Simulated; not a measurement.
# Ni2AlB2, PBE: a self-consistent calculation at fixed positions

Program: an electronic-structure code (development build), plane waves with its own PAW datasets. The cell is a known structure type with other elements put in, then strained and with its atoms displaced. It was generated, and needn't be a real material.

## Input

Lengths are in Å, energies in eV and positions fractional. Keys for the starting density, mixing and convergence are left out.

```yaml
crystal:
  lattice:
    - [3.047162, 0.068113, 0.107546]
    - [1.395371, -5.644057, 0.243259]
    - [-0.105138, 0.098413, -2.760702]
  atoms:
    - { symbol: Ni, position: [0.107775, 0.703423, 0.975224] }
    - { symbol: Ni, position: [0.868858, 0.278433, 0.976497] }
    - { symbol: Al, position: [0.486966, 0.004276, 0.478959] }
    - { symbol: B, position: [0.727203, 0.600556, 0.505357] }
    - { symbol: B, position: [0.282983, 0.421863, 0.520855] }
kpoints:
  mp_grid: { grid: [6, 3, 6], shift: [0.5, 0.5, 0.5] }
magnetization:
  spin_polarized: false
scf:
  occupations: { method: cold, width: 0.0233 }
  lower_state_search: "off"
hamiltonian:
  pseudopotentials: { kind: paw }
  xc: pbe
basis:
  ecutwfc: 420
```

## Result

- Free energy: -12529.1565 eV per cell, -2505.8313 eV per atom (its zero depends on the PAW datasets)
- Energy extrapolated to zero smearing: -12529.1564 eV per cell
- Valence electrons: 45
- k-points at the start of the run: 54
- Spin: not polarised

Electrons near each atom are the smooth valence density's integral over a sphere (radii in Å: Ni 1.38, Al 1.40, B 1.15). The spheres may overlap, only waves up to 11 Å⁻¹ are summed, and the values aren't ionic charges.

| Atom | Electrons |
|---|---|
| Ni 1 | 18.47 |
| Ni 2 | 18.15 |
| Al 3 | 2.43 |
| B 4 | 3.35 |
| B 5 | 3.20 |

Long-wave Fourier components of the smooth valence density, as its integral over the cell times exp(-iG·r), in electrons:

| h k l | d, Å | Re | Im |
|---|---|---|---|
| 0 1 0 | 5.663 | -9.82 | -0.21 |
| 1 0 0 | 2.971 | 18.9 | 1.46 |
| 1 1 0 | 2.899 | 11.6 | 1.81 |
| 0 2 0 | 2.831 | -22.0 | -2.92 |
| 0 0 1 | 2.750 | 23.1 | 4.16 |
| 0 1 -1 | 2.546 | -4.14 | 0.60 |
| 1 -1 0 | 2.425 | -18.9 | -0.30 |
| 0 1 1 | 2.407 | -4.11 | -1.46 |
| 1 2 0 | 2.312 | -20.8 | -4.48 |
| 1 1 -1 | 2.092 | 11.2 | -0.22 |
| 1 0 -1 | 2.076 | 15.7 | -1.24 |
| 0 2 -1 | 2.047 | -19.4 | 0.73 |
| 1 0 1 | 1.965 | 14.8 | 3.33 |
| 1 1 1 | 1.911 | 9.48 | 2.64 |

This state isn't known to be the ground state.
